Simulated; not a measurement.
# Se4TiZr, PBE: a self-consistent calculation at fixed positions

Program: an electronic-structure code (development build), plane waves with its own PAW datasets. The cell is strained, with displaced atoms. It was generated, and needn't be a real material.

## Input

Lengths are in Å, energies in eV and positions fractional. Keys for the starting density, mixing and convergence are left out.

```yaml
crystal:
  lattice:
    - [6.096922, -0.104238, 0.038361]
    - [-0.062697, 3.6868, -0.010662]
    - [0.03899, -0.018017, 6.279768]
  atoms:
    - { symbol: Se, position: [0.25291, 0.95847, 0.305135] }
    - { symbol: Se, position: [0.740825, 0.018683, 0.66776] }
    - { symbol: Ti, position: [0.003327, 0.926633, 0.998249] }
    - { symbol: Se, position: [0.261468, 0.447273, 0.810914] }
    - { symbol: Se, position: [0.751493, 0.518566, 0.171559] }
    - { symbol: Zr, position: [0.01938, 0.506622, 0.500396] }
kpoints:
  mp_grid: { grid: [3, 5, 3], shift: [0.5, 0.5, 0.0] }
magnetization:
  spin_polarized: false
scf:
  occupations: { method: fermi_dirac }
  lower_state_search: "off"
hamiltonian:
  pseudopotentials: { kind: paw }
  xc: pbe
basis:
  ecutwfc: 420
```

## Result

- Free energy: -28566.4776 eV per cell, -4761.0796 eV per atom (its zero depends on the PAW datasets)
- Energy extrapolated to zero smearing: -28566.4668 eV per cell
- Valence electrons: 88
- k-points at the start of the run: 23
- Spin: not polarised

Electrons near each atom are the smooth valence density's integral over a sphere (radii in Å: Se 1.40, Ti 1.40, Zr 1.40). The spheres may overlap, only waves up to 11 Å⁻¹ are summed, and the values aren't ionic charges.

| Atom | Electrons |
|---|---|
| Se 1 | 15.20 |
| Se 2 | 15.05 |
| Ti 3 | 10.88 |
| Se 4 | 15.10 |
| Se 5 | 15.09 |
| Zr 6 | 10.17 |

Long-wave Fourier components of the smooth valence density, as its integral over the cell times exp(-iG·r), in electrons:

| h k l | d, Å | Re | Im |
|---|---|---|---|
| 0 0 1 | 6.279 | 0.71 | -0.19 |
| 1 0 0 | 6.094 | 18.0 | -1.35 |
| 1 0 1 | 4.400 | 1.04 | -1.20 |
| 1 0 -1 | 4.346 | 1.15 | 1.40 |
| 0 1 0 | 3.685 | 0.47 | 3.24 |
| 1 -1 0 | 3.202 | 0.99 | -3.62 |
| 0 1 -1 | 3.186 | -14.0 | 2.53 |
| 0 1 1 | 3.171 | 2.89 | 1.52 |
| 0 0 2 | 3.140 | -15.0 | -3.95 |
| 1 1 0 | 3.107 | -0.25 | 4.23 |
| 2 0 0 | 3.047 | -30.7 | -0.84 |
| 1 -1 1 | 2.866 | -21.3 | -2.71 |
| 1 -1 -1 | 2.840 | 52.3 | -10.7 |
| 1 0 2 | 2.805 | 44.4 | 3.55 |

This state isn't known to be the ground state.
